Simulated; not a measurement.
# Cs2Ag6Se4, r2SCAN: a self-consistent calculation at fixed positions

Program: an electronic-structure code (development build), plane waves with its own PAW datasets. The cell is strained, with displaced atoms. It was generated, and needn't be a real material.

## Input

Lengths are in Å, energies in eV and positions fractional. Keys for the starting density, mixing and convergence are left out.

```yaml
crystal:
  lattice:
    - [-0.025483, 4.286764, -0.062174]
    - [8.442275, -2.191416, 0.137481]
    - [3.41512, 0.0975, -8.385471]
  atoms:
    - { symbol: Cs, position: [0.083052, 0.239281, 0.94581] }
    - { symbol: Cs, position: [0.794174, 0.752303, 0.04507] }
    - { symbol: Ag, position: [0.595763, 0.208929, 0.354445] }
    - { symbol: Ag, position: [0.430387, 0.815741, 0.618774] }
    - { symbol: Se, position: [0.581714, 0.025169, 0.764764] }
    - { symbol: Se, position: [0.42473, 0.929508, 0.19397] }
    - { symbol: Ag, position: [0.062024, 0.15339, 0.645125] }
    - { symbol: Ag, position: [0.921297, 0.859626, 0.405778] }
    - { symbol: Se, position: [0.188614, 0.360019, 0.335235] }
    - { symbol: Se, position: [0.878745, 0.621168, 0.663452] }
    - { symbol: Ag, position: [0.721244, 0.362545, 0.537005] }
    - { symbol: Ag, position: [0.338765, 0.627553, 0.444089] }
kpoints:
  mp_grid: { grid: [5, 3, 2], shift: [0.5, 0.5, 0.5] }
magnetization:
  spin_polarized: false
scf:
  occupations: { method: fermi_dirac }
  lower_state_search: "off"
hamiltonian:
  pseudopotentials: { kind: paw }
  xc: r2scan
basis:
  ecutwfc: 500
```

## Result

- Free energy: -78910.6506 eV per cell, -6575.8876 eV per atom (its zero depends on the PAW datasets)
- Energy extrapolated to zero smearing: -78910.6500 eV per cell
- Valence electrons: 196
- k-points at the start of the run: 15
- Spin: not polarised

Electrons near each atom are the smooth valence density's integral over a sphere (radii in Å: Cs 1.40, Ag 1.40, Se 1.40). The spheres may overlap, only waves up to 11 Å⁻¹ are summed, and the values aren't ionic charges.

| Atom | Electrons |
|---|---|
| Cs 1 | 6.71 |
| Cs 2 | 6.74 |
| Ag 3 | 18.21 |
| Ag 4 | 18.22 |
| Se 5 | 15.51 |
| Se 6 | 15.08 |
| Ag 7 | 18.48 |
| Ag 8 | 18.15 |
| Se 9 | 15.22 |
| Se 10 | 15.16 |
| Ag 11 | 18.20 |
| Ag 12 | 18.11 |

Long-wave Fourier components of the smooth valence density, as the integral over the cell of the density times exp(-iG·r), in electrons:

| h k l | d, Å | Re | Im |
|---|---|---|---|
| 0 0 1 | 8.425 | -78.6 | 1.28 |
| 0 1 0 | 7.846 | 17.9 | 0.45 |
| 0 1 1 | 7.204 | 12.4 | 5.52 |
| 0 1 -1 | 4.915 | 19.2 | -5.11 |
| 0 1 2 | 4.452 | -9.52 | 1.01 |
| 0 0 2 | 4.213 | -2.74 | -3.84 |
| 0 2 1 | 4.191 | 52.9 | 2.64 |
| 1 -1 0 | 4.157 | -21.6 | 11.0 |
| 1 0 0 | 4.112 | -12.7 | 5.29 |
| 0 2 0 | 3.923 | -24.4 | 9.24 |
| 1 0 1 | 3.888 | -14.7 | 7.32 |
| 1 -1 -1 | 3.835 | 8.76 | 3.00 |
| 1 -1 1 | 3.629 | 4.32 | -3.72 |
| 0 2 2 | 3.602 | -29.8 | 3.91 |

This state isn't known to be the ground state.
